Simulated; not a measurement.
# Ag3InO, r2SCANh: a self-consistent calculation at fixed positions

Program: an electronic-structure code (development build), plane waves with its own PAW datasets. The cell is a known structure type with other elements put in, then strained and with its atoms displaced. It was generated, and needn't be a real material.

## Input

Lengths are in Å, energies in eV and positions fractional. Keys for the starting density, mixing and convergence are left out.

```yaml
crystal:
  lattice:
    - [4.383382, 0.000808, 0.003297]
    - [0.000808, 4.389107, 0.002709]
    - [0.003297, 0.002709, 4.396886]
  atoms:
    - { symbol: Ag, position: [0.966087, 0.465449, 0.529406] }
    - { symbol: Ag, position: [0.487185, 0.976783, 0.516538] }
    - { symbol: Ag, position: [0.498501, 0.521302, 0.022267] }
    - { symbol: In, position: [0.024695, 0.006463, 0.023998] }
    - { symbol: O, position: [0.501739, 0.505813, 0.490348] }
kpoints:
  mp_grid: { grid: [3, 3, 3], shift: [0, 0, 0] }
magnetization:
  spin_polarized: false
scf:
  occupations: { method: fermi_dirac, width: 0.0175 }
hamiltonian:
  pseudopotentials: { kind: paw }
  xc: r2scanh
basis:
  ecutwfc: 500
```

## Result

The hybrid ran on the mesh above. Its free energy and density were then corrected to a 4×4×4 mesh, by adding the change that an r2SCAN run showed between the two meshes.

- Free energy: -28987.7989 eV per cell, -5797.5598 eV per atom (its zero depends on the PAW datasets)
- Valence electrons: 76
- k-points at the start of the run: 14
- Spin: not polarised

Electrons near each atom are the smooth valence density's integral over a sphere (radii in Å: Ag 1.40, In 1.40, O 0.95). The spheres may overlap, only waves up to 11 Å⁻¹ are summed, and the values aren't ionic charges.

| Atom | Electrons |
|---|---|
| Ag 1 | 18.17 |
| Ag 2 | 18.17 |
| Ag 3 | 18.16 |
| In 4 | 11.41 |
| O 5 | 5.70 |

Long-wave Fourier components of the smooth valence density, as its integral over the cell times exp(-iG·r), in electrons:

| h k l | d, Å | Re | Im |
|---|---|---|---|
| 0 0 1 | 4.397 | -10.9 | 0.54 |
| 0 1 0 | 4.389 | -10.6 | 0.76 |
| 1 0 0 | 4.383 | -11.3 | 0.40 |
| 0 1 1 | 3.108 | -0.35 | 2.03 |
| 1 0 1 | 3.107 | -0.95 | -1.08 |
| 0 1 -1 | 3.104 | -1.42 | 2.25 |
| 1 1 0 | 3.102 | 0.60 | -11.6 |
| 1 0 -1 | 3.102 | 0.22 | -4.90 |
| 1 -1 0 | 3.101 | -0.83 | 2.00 |
| 1 1 1 | 2.537 | 34.4 | -1.08 |
| 1 -1 1 | 2.534 | 34.9 | -5.90 |
| 1 -1 -1 | 2.534 | 34.9 | 5.86 |
| 1 1 -1 | 2.532 | 32.9 | 10.2 |
| 0 0 2 | 2.198 | 35.8 | -9.22 |

This state isn't known to be the ground state.
